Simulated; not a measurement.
# Fe, PBE: a self-consistent calculation at fixed positions

Program: an electronic-structure code (development build), plane waves with its own PAW datasets. The system is an isolated atom, molecule or cluster in a periodic box.

## Input

Lengths are in Å, energies in eV and positions fractional. Keys for the starting density, mixing and convergence are left out.

```yaml
crystal:
  lattice:
    - [7.649762, 0.0, 0.0]
    - [0.0, 7.649762, 0.0]
    - [0.0, 0.0, 7.649762]
  atoms:
    - { symbol: Fe, position: [0.5, 0.5, 0.5], spin: 4.0 }
kpoints:
  mp_grid: { grid: [1, 1, 1], shift: [0.0, 0.0, 0.0] }
magnetization:
  spin_polarized: true
scf:
  occupations: { method: fermi_dirac, width: 0.0837 }
hamiltonian:
  pseudopotentials: { kind: paw }
  xc: pbe
basis:
  ecutwfc: 420
```

## Result

- Free energy: -4475.7158 eV per cell, -4475.7158 eV per atom (its zero depends on the PAW datasets)
- Energy extrapolated to zero smearing: -4475.6372 eV per cell
- Valence electrons: 16
- k-points at the start of the run: 1
- Spin: collinear
- Total spin moment of the cell: about 4.0 μB

Electrons near each atom are the smooth valence density's integral over a sphere (radii in Å: Fe 1.40). The spheres may overlap, only waves up to 11 Å⁻¹ are summed, and the values aren't ionic charges. The spin moments are the program's own, from other spheres that don't overlap.

| Atom | Electrons | Spin moment, μB |
|---|---|---|
| Fe 1 | 14.70 | 4.00 |

Long-wave Fourier components of the smooth valence density, as its integral over the cell times exp(-iG·r), in electrons:

| h k l | d, Å | Re | Im |
|---|---|---|---|
| 0 0 1 | 7.650 | -14.9 | 0.00 |
| 0 1 0 | 7.650 | -14.9 | 0.00 |
| 1 0 0 | 7.650 | -14.9 | 0.00 |
| 0 1 1 | 5.409 | 14.1 | 0.00 |
| 0 1 -1 | 5.409 | 14.1 | 0.00 |
| 1 0 1 | 5.409 | 14.1 | 0.00 |
| 1 0 -1 | 5.409 | 14.1 | 0.00 |
| 1 1 0 | 5.409 | 14.1 | 0.00 |
| 1 -1 0 | 5.409 | 14.1 | 0.00 |
| 1 1 1 | 4.417 | -13.3 | 0.00 |
| 1 1 -1 | 4.417 | -13.3 | 0.00 |
| 1 -1 1 | 4.417 | -13.3 | 0.00 |
| 1 -1 -1 | 4.417 | -13.3 | 0.00 |
| 0 0 2 | 3.825 | 12.7 | 0.00 |

This state isn't known to be the ground state.
